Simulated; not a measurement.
# CdNa4P2, LDA with spin-orbit coupling: a self-consistent calculation at fixed positions

Program: an electronic-structure code (development build), plane waves with its own PAW datasets. The cell is strained, with displaced atoms. It was generated, and needn't be a real material.

## Input

Lengths are in Å, energies in eV and positions fractional. Keys for the starting density, mixing and convergence are left out.

```yaml
crystal:
  lattice:
    - [2.879151, 4.845263, -0.061164]
    - [-2.87762, 4.844379, 0.012715]
    - [-2.995102, 1.570208, 9.081758]
  atoms:
    - { symbol: Cd, position: [0.999749, 0.993971, 0.010127] }
    - { symbol: Na, position: [0.425495, 0.191197, 0.181687] }
    - { symbol: Na, position: [0.6375, 0.747705, 0.851444] }
    - { symbol: P, position: [0.106376, 0.826595, 0.275197] }
    - { symbol: P, position: [0.936431, 0.129015, 0.737933] }
    - { symbol: Na, position: [0.233602, 0.562618, 0.641184] }
    - { symbol: Na, position: [0.763885, 0.418599, 0.373613] }
kpoints:
  mp_grid: { grid: [4, 4, 2], shift: [0.5, 0.0, 0.5] }
magnetization:
  noncollinear: true
  spin_orbit: true
scf:
  occupations: { method: fermi_dirac }
hamiltonian:
  pseudopotentials: { kind: paw_fr }
  xc: lda
basis:
  ecutwfc: 420
```

## Result

- Free energy: -15439.4806 eV per cell, -2205.6401 eV per atom (its zero depends on the PAW datasets)
- Energy extrapolated to zero smearing: -15439.4781 eV per cell
- Valence electrons: 66
- k-points at the start of the run: 16
- Spin: spinor wavefunctions, with every site's spin moment under 0.01 μB

Electrons near each atom are the smooth valence density's integral over a sphere (radii in Å: Cd 1.40, Na 1.40, P 1.39). The spheres may overlap, only waves up to 11 Å⁻¹ are summed, and the values aren't ionic charges.

| Atom | Electrons |
|---|---|
| Cd 1 | 18.85 |
| Na 2 | 8.15 |
| Na 3 | 8.15 |
| P 4 | 4.23 |
| P 5 | 4.18 |
| Na 6 | 8.14 |
| Na 7 | 8.14 |

Long-wave Fourier components of the smooth valence density, as its integral over the cell times exp(-iG·r), in electrons:

| h k l | d, Å | Re | Im |
|---|---|---|---|
| 0 0 1 | 9.050 | 15.1 | -1.51 |
| 0 1 1 | 4.883 | 14.8 | -0.88 |
| 1 0 0 | 4.845 | 12.6 | 1.58 |
| 1 1 0 | 4.777 | 17.2 | 1.12 |
| 1 0 -1 | 4.691 | 9.27 | -0.03 |
| 0 1 0 | 4.623 | 9.59 | 0.90 |
| 1 1 1 | 4.549 | 7.32 | -1.08 |
| 0 0 2 | 4.525 | 0.76 | 0.14 |
| 0 1 2 | 4.031 | 5.20 | -1.70 |
| 1 1 -1 | 3.962 | 5.61 | 0.90 |
| 1 0 1 | 3.948 | 9.11 | 3.27 |
| 1 0 -2 | 3.708 | 37.1 | 3.75 |
| 0 1 -1 | 3.627 | 36.4 | 6.00 |
| 1 1 2 | 3.597 | 35.6 | -4.09 |

This state isn't known to be the ground state.
